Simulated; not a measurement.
# Bi4Sm2Au2, PBE: a self-consistent calculation at fixed positions

Program: an electronic-structure code (development build), plane waves with its own PAW datasets. The cell is a crystal's, with a point defect. It was generated, and needn't be a real material.

## Input

Lengths are in Å, energies in eV and positions fractional. Keys for the starting density, mixing and convergence are left out.

```yaml
crystal:
  lattice:
    - [4.547272, 0.006543, 0.03846]
    - [0.006543, 4.551104, 0.008988]
    - [0.081512, 0.019048, 10.039371]
  atoms:
    - { symbol: Bi, position: [0.252401, 0.259883, 0.824826] }
    - { symbol: Bi, position: [0.828385, 0.75684, 0.163672] }
    - { symbol: Sm, position: [0.777959, 0.78031, 0.737907] }
    - { symbol: Sm, position: [0.214285, 0.254706, 0.217359] }
    - { symbol: Bi, position: [0.769749, 0.251762, 0.50377] }
    - { symbol: Au, position: [0.219667, 0.752313, 0.511941] }
    - { symbol: Bi, position: [0.744345, 0.287362, 0.992028] }
    - { symbol: Au, position: [0.281443, 0.726243, 0.9927] }
kpoints:
  mp_grid: { grid: [4, 4, 2], shift: [0.5, 0.0, 0.0] }
magnetization:
  spin_polarized: false
scf:
  occupations: { method: fermi_dirac }
  lower_state_search: "off"
hamiltonian:
  pseudopotentials: { kind: paw }
  xc: pbe
basis:
  ecutwfc: 420
```

## Result

- Free energy: -92364.8608 eV per cell, -11545.6076 eV per atom (its zero depends on the PAW datasets)
- Energy extrapolated to zero smearing: -92364.0370 eV per cell
- Valence electrons: 130
- k-points at the start of the run: 16
- Spin: not polarised

Electrons near each atom are the smooth valence density's integral over a sphere (radii in Å: Bi 1.40, Sm 1.40, Au 1.40). The spheres may overlap, only waves up to 11 Å⁻¹ are summed, and the values aren't ionic charges.

| Atom | Electrons |
|---|---|
| Bi 1 | 13.06 |
| Bi 2 | 13.14 |
| Sm 3 | 13.75 |
| Sm 4 | 13.83 |
| Bi 5 | 12.81 |
| Au 6 | 17.73 |
| Bi 7 | 13.16 |
| Au 8 | 18.07 |

Long-wave Fourier components of the smooth valence density, as the integral over the cell of the density times exp(-iG·r), in electrons:

| h k l | d, Å | Re | Im |
|---|---|---|---|
| 0 0 1 | 10.038 | 15.4 | 3.98 |
| 0 0 2 | 5.019 | 18.7 | -8.12 |
| 0 1 0 | 4.551 | -3.05 | 8.34 |
| 1 0 0 | 4.547 | 10.7 | -9.08 |
| 1 0 1 | 4.168 | -7.90 | -7.89 |
| 0 1 1 | 4.151 | -9.61 | -1.03 |
| 0 1 -1 | 4.139 | -0.34 | -3.59 |
| 1 0 -1 | 4.116 | -0.99 | 1.81 |
| 1 0 2 | 3.398 | 5.57 | -12.4 |
| 0 1 2 | 3.378 | 8.46 | 7.19 |
| 0 1 -2 | 3.365 | -18.9 | 9.90 |
| 0 0 3 | 3.346 | -20.9 | 3.12 |
| 1 0 -2 | 3.342 | -15.2 | -1.13 |
| 1 1 0 | 3.221 | 7.95 | 5.25 |

This state isn't known to be the ground state. Spin polarisation was switched off, and a magnetic state may lie much lower.
